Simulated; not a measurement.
# Mn2P2Rb2, a composed functional: a self-consistent calculation at fixed positions

Program: an electronic-structure code (development build), plane waves with its own PAW datasets. The cell matches entry 1521903 of the Crystallography Open Database, at 0.975 times its volume per atom.

## Input

Lengths are in Å, energies in eV and positions fractional. Keys for the starting density, mixing and convergence are left out.

```yaml
crystal:
  lattice:
    - [4.230146, 0.0, 0.0]
    - [0.0, 4.230146, 0.0]
    - [0.0, 0.0, 7.888141]
  atoms:
    - { symbol: Mn, position: [0.0, 0.0, 0.0] }
    - { symbol: Mn, position: [0.5, 0.5, 0.0] }
    - { symbol: P, position: [0.0, 0.5, 0.1764] }
    - { symbol: P, position: [0.5, 0.0, 0.8236] }
    - { symbol: Rb, position: [0.0, 0.5, 0.6414] }
    - { symbol: Rb, position: [0.5, 0.0, 0.3586] }
kpoints:
  mp_grid: { grid: [4, 4, 3], shift: [0.0, 0.0, 0.0] }
magnetization:
  spin_polarized: false
scf:
  occupations: { method: fermi_dirac, width: 0.0437 }
  lower_state_search: "off"
hamiltonian:
  pseudopotentials: { kind: paw }
  xc: { exchange: { rpw86: 0.84, pbe: 0.16 }, correlation: lyp }
basis:
  ecutwfc: 420
```

## Result

- Free energy: -15970.2693 eV per cell, -2661.7116 eV per atom (its zero depends on the PAW datasets)
- Energy extrapolated to zero smearing: -15970.2320 eV per cell
- Valence electrons: 58
- k-points at the start of the run: 12
- Spin: not polarised

Electrons near each atom are the smooth valence density's integral over a sphere (radii in Å: Mn 1.40, P 1.39, Rb 1.40). The spheres may overlap, only waves up to 11 Å⁻¹ are summed, and the values aren't ionic charges.

| Atom | Electrons |
|---|---|
| Mn 1 | 14.33 |
| Mn 2 | 14.33 |
| P 3 | 4.54 |
| P 4 | 4.54 |
| Rb 5 | 7.51 |
| Rb 6 | 7.51 |

Long-wave Fourier components of the smooth valence density, as its integral over the cell times exp(-iG·r), in electrons:

| h k l | d, Å | Re | Im |
|---|---|---|---|
| 0 0 1 | 7.888 | 22.4 | 0.00 |
| 0 0 2 | 3.944 | 18.0 | 0.00 |
| 0 1 1 | 3.728 | 0.00 | -3.28 |
| 0 1 -1 | 3.728 | 0.00 | 3.28 |
| 1 0 1 | 3.728 | 0.00 | 3.28 |
| 1 0 -1 | 3.728 | 0.00 | -3.28 |
| 1 1 0 | 2.991 | 8.78 | 0.00 |
| 1 -1 0 | 2.991 | 8.78 | 0.00 |
| 0 1 2 | 2.885 | 0.00 | 10.3 |
| 0 1 -2 | 2.885 | 0.00 | -10.3 |
| 1 0 2 | 2.885 | 0.00 | -10.3 |
| 1 0 -2 | 2.885 | 0.00 | 10.3 |
| 1 1 1 | 2.797 | 23.5 | 0.00 |
| 1 1 -1 | 2.797 | 23.5 | 0.00 |

This state isn't known to be the ground state.
